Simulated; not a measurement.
# O4V2Mn2, r2SCAN +U: a self-consistent calculation at fixed positions

Program: an electronic-structure code (development build), plane waves with its own PAW datasets. The cell is a known structure type with other elements put in, at an estimated volume. It was generated, and needn't be a real material.

## Input

Lengths are in Å, energies in eV and positions fractional. Keys for the starting density, mixing and convergence are left out.

```yaml
crystal:
  lattice:
    - [2.70176952, 0.0, 0.0]
    - [0.0, 5.98944251, 0.0]
    - [0.0, 0.0, 4.52184925]
  atoms:
    - { symbol: O, position: [0.25, 0.172, 0.75] }
    - { symbol: O, position: [0.75, 0.828, 0.25] }
    - { symbol: V, position: [0.25, 0.133, 0.25] }
    - { symbol: V, position: [0.75, 0.867, 0.75] }
    - { symbol: O, position: [0.25, 0.582, 0.75] }
    - { symbol: O, position: [0.75, 0.418, 0.25] }
    - { symbol: Mn, position: [0.25, 0.6265, 0.25] }
    - { symbol: Mn, position: [0.75, 0.3735, 0.75] }
kpoints:
  mp_grid: { grid: [7, 3, 4], shift: [0.0, 0.5, 0.0] }
magnetization:
  spin_polarized: true
scf:
  occupations: { method: fermi_dirac }
hamiltonian:
  pseudopotentials: { kind: paw }
  xc: r2scan
  hubbard:
    projectors: all-electron-ortho-atomic
    sites:
      - { species: Mn, l: d, u_eff: 4.01 }
      - { species: V, l: d, u_eff: 4.56 }
basis:
  ecutwfc: 500
```

## Result

- Free energy: -15910.7939 eV per cell, -1988.8492 eV per atom (its zero depends on the PAW datasets)
- Energy extrapolated to zero smearing: -15910.7878 eV per cell
- Valence electrons: 80
- k-points at the start of the run: 43 (the crystal's symmetry wasn't imposed)
- Spin: collinear
- Total spin moment of the cell: about 0.0 μB

Electrons near each atom are the smooth valence density's integral over a sphere (radii in Å: O 0.95, V 1.40, Mn 1.40). The spheres may overlap, only waves up to 11 Å⁻¹ are summed, and the values aren't ionic charges. The spin moments are the program's own, from other spheres that don't overlap.

| Atom | Electrons | Spin moment, μB |
|---|---|---|
| O 1 | 5.96 | -0.06 |
| O 2 | 5.96 | 0.06 |
| V 3 | 12.21 | 2.38 |
| V 4 | 12.21 | -2.38 |
| O 5 | 5.97 | 0.00 |
| O 6 | 5.97 | 0.00 |
| Mn 7 | 16.15 | 3.68 |
| Mn 8 | 16.15 | -3.68 |

Long-wave Fourier components of the smooth valence density, as its integral over the cell times exp(-iG·r), in electrons:

| h k l | d, Å | Re | Im |
|---|---|---|---|
| 0 1 0 | 5.989 | -8.12 | 0.00 |
| 0 1 1 | 3.609 | 6.24 | 0.00 |
| 0 1 -1 | 3.609 | -6.24 | 0.00 |
| 0 2 0 | 2.995 | -2.44 | 0.00 |
| 0 2 1 | 2.497 | -19.6 | 0.00 |
| 0 2 -1 | 2.497 | 19.6 | 0.00 |
| 1 1 0 | 2.463 | -0.59 | 0.00 |
| 1 -1 0 | 2.463 | 0.59 | 0.00 |
| 1 0 1 | 2.319 | -16.3 | 0.00 |
| 1 0 -1 | 2.319 | 16.3 | 0.00 |
| 0 0 2 | 2.261 | -44.8 | 0.00 |
| 1 1 1 | 2.163 | 0.22 | 0.00 |
| 1 1 -1 | 2.163 | -0.22 | 0.00 |
| 1 -1 1 | 2.163 | 0.22 | 0.00 |

This state isn't known to be the ground state.
